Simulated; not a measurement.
# B2, PBE: a self-consistent calculation at fixed positions

Program: an electronic-structure code (development build), plane waves with its own PAW datasets. The system is an isolated atom, molecule or cluster in a periodic box.

## Input

Lengths are in Å, energies in eV and positions fractional. Keys for the starting density, mixing and convergence are left out.

```yaml
crystal:
  lattice:
    - [8.685906, 0.0, 0.0]
    - [0.0, 7.840103, 0.0]
    - [0.0, 0.0, 6.786747]
  atoms:
    - { symbol: B, position: [0.025778, 0.433056, 0.770558] }
    - { symbol: B, position: [0.918718, 0.53544, 0.889433] }
kpoints:
  mp_grid: { grid: [1, 1, 1], shift: [0.0, 0.0, 0.0] }
magnetization:
  spin_polarized: false
scf:
  occupations: { method: fermi_dirac }
  lower_state_search: "off"
hamiltonian:
  pseudopotentials: { kind: paw }
  xc: pbe
basis:
  ecutwfc: 420
```

## Result

- Free energy: -301.7180 eV per cell, -150.8590 eV per atom (its zero depends on the PAW datasets)
- Energy extrapolated to zero smearing: -301.5763 eV per cell
- Valence electrons: 6
- k-points at the start of the run: 1
- Spin: not polarised

Electrons near each atom are the smooth valence density's integral over a sphere (radii in Å: B 1.15). The spheres may overlap, only waves up to 11 Å⁻¹ are summed, and the values aren't ionic charges.

| Atom | Electrons |
|---|---|
| B 1 | 2.51 |
| B 2 | 2.51 |

Long-wave Fourier components of the smooth valence density, as its integral over the cell times exp(-iG·r), in electrons:

| h k l | d, Å | Re | Im |
|---|---|---|---|
| 1 0 0 | 8.686 | 4.98 | 0.88 |
| 0 1 0 | 7.840 | -4.94 | -0.49 |
| 0 0 1 | 6.787 | 2.25 | 4.09 |
| 1 1 0 | 5.820 | -4.50 | -1.26 |
| 1 -1 0 | 5.820 | -3.73 | -0.28 |
| 1 0 1 | 5.348 | 1.44 | 4.24 |
| 1 0 -1 | 5.348 | 2.16 | -2.69 |
| 0 1 1 | 5.131 | -1.34 | -3.14 |
| 0 1 -1 | 5.131 | -2.47 | 3.60 |
| 1 1 1 | 4.418 | -0.84 | -3.60 |
| 1 1 -1 | 4.418 | -2.56 | 2.61 |
| 1 -1 1 | 4.418 | -1.57 | -3.45 |
| 1 -1 -1 | 4.418 | -1.17 | 1.80 |
| 2 0 0 | 4.343 | 2.89 | 1.05 |

This state isn't known to be the ground state.
